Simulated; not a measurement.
# Ca2CuO3, PBEsol +U with spin-orbit coupling: a self-consistent calculation at fixed positions

Program: an electronic-structure code (development build), plane waves with its own PAW datasets. The cell is strained, with displaced atoms. It was generated, and needn't be a real material.

## Input

Lengths are in Å, energies in eV and positions fractional. Keys for the starting density, mixing and convergence are left out.

```yaml
crystal:
  lattice:
    - [-0.029819, -0.010687, 3.291418]
    - [0.051883, -3.913327, 0.012393]
    - [5.977405, 1.877991, -1.707898]
  atoms:
    - { symbol: Ca, position: [0.628271, 0.157194, 0.296191] }
    - { symbol: Ca, position: [0.336196, 0.857972, 0.718353] }
    - { symbol: Cu, position: [0.047224, 0.496928, 0.9918], spin: 1, spin_axis: [-0.00906, -0.00325, 0.99995] }
    - { symbol: O, position: [0.84036, 0.366293, 0.658531] }
    - { symbol: O, position: [0.154002, 0.634, 0.310973] }
    - { symbol: O, position: [0.040135, 0.972334, 0.982605] }
kpoints:
  mp_grid: { grid: [6, 5, 3], shift: [0.5, 0.0, 0.5] }
magnetization:
  noncollinear: true
  spin_orbit: true
scf:
  occupations: { method: fermi_dirac, width: 0.0192 }
hamiltonian:
  pseudopotentials: { kind: paw_fr }
  xc: pbesol
  hubbard:
    projectors: all-electron-ortho-atomic
    sites: [{ species: Cu, l: d, u_eff: 1.19 }]
basis:
  ecutwfc: 420
```

## Result

- Free energy: -11864.1878 eV per cell, -1977.3646 eV per atom (its zero depends on the PAW datasets)
- Energy extrapolated to zero smearing: -11864.1867 eV per cell
- Valence electrons: 57
- k-points at the start of the run: 90
- Spin: spinor wavefunctions
- Total spin moment of the cell: about (0.0, 0.0, 0.2) μB

Electrons near each atom are the smooth valence density's integral over a sphere (radii in Å: Ca 1.40, Cu 1.40, O 0.95). The spheres may overlap, only waves up to 11 Å⁻¹ are summed, and the values aren't ionic charges. The spin moments are the program's own, under a smooth weight round each atom that overlaps its neighbours', so an atom can show some of a neighbour's spin and they needn't add up to the total.

| Atom | Electrons | Spin moment (x, y, z), μB |
|---|---|---|
| Ca 1 | 8.66 | 0.00, 0.00, 0.00 |
| Ca 2 | 8.69 | 0.00, 0.00, 0.00 |
| Cu 3 | 19.19 | 0.00, 0.00, 0.12 |
| O 4 | 5.62 | 0.00, 0.00, 0.03 |
| O 5 | 5.60 | 0.00, 0.00, 0.03 |
| O 6 | 5.70 | 0.00, 0.00, 0.04 |

Eigenvalues of the Hubbard occupation matrices (spin and orbital together):

- Cu 3 3d: 0.73 0.83 0.96 0.96 0.99 1.00 1.00 1.00 1.00 1.00

Long-wave Fourier components of the smooth valence density, as its integral over the cell times exp(-iG·r), in electrons:

| h k l | d, Å | Re | Im |
|---|---|---|---|
| 0 0 1 | 5.986 | 13.8 | 1.20 |
| 0 1 0 | 3.749 | -9.71 | 0.21 |
| 0 1 -1 | 3.689 | -5.71 | 1.15 |
| 1 0 -1 | 3.188 | 15.5 | -8.27 |
| 1 0 0 | 3.158 | 16.7 | -6.20 |
| 0 0 2 | 2.993 | 3.69 | 2.37 |
| 0 1 1 | 2.833 | -11.4 | 1.96 |
| 0 1 -2 | 2.756 | -10.7 | -1.08 |
| 1 0 -2 | 2.562 | 16.7 | -3.86 |
| 1 1 -1 | 2.527 | -25.9 | 3.09 |
| 1 0 1 | 2.516 | 17.8 | -4.09 |
| 1 -1 0 | 2.510 | -26.2 | 0.84 |
| 1 -1 -1 | 2.341 | -4.00 | 2.97 |
| 1 1 0 | 2.331 | -4.20 | 3.34 |

This state isn't known to be the ground state.
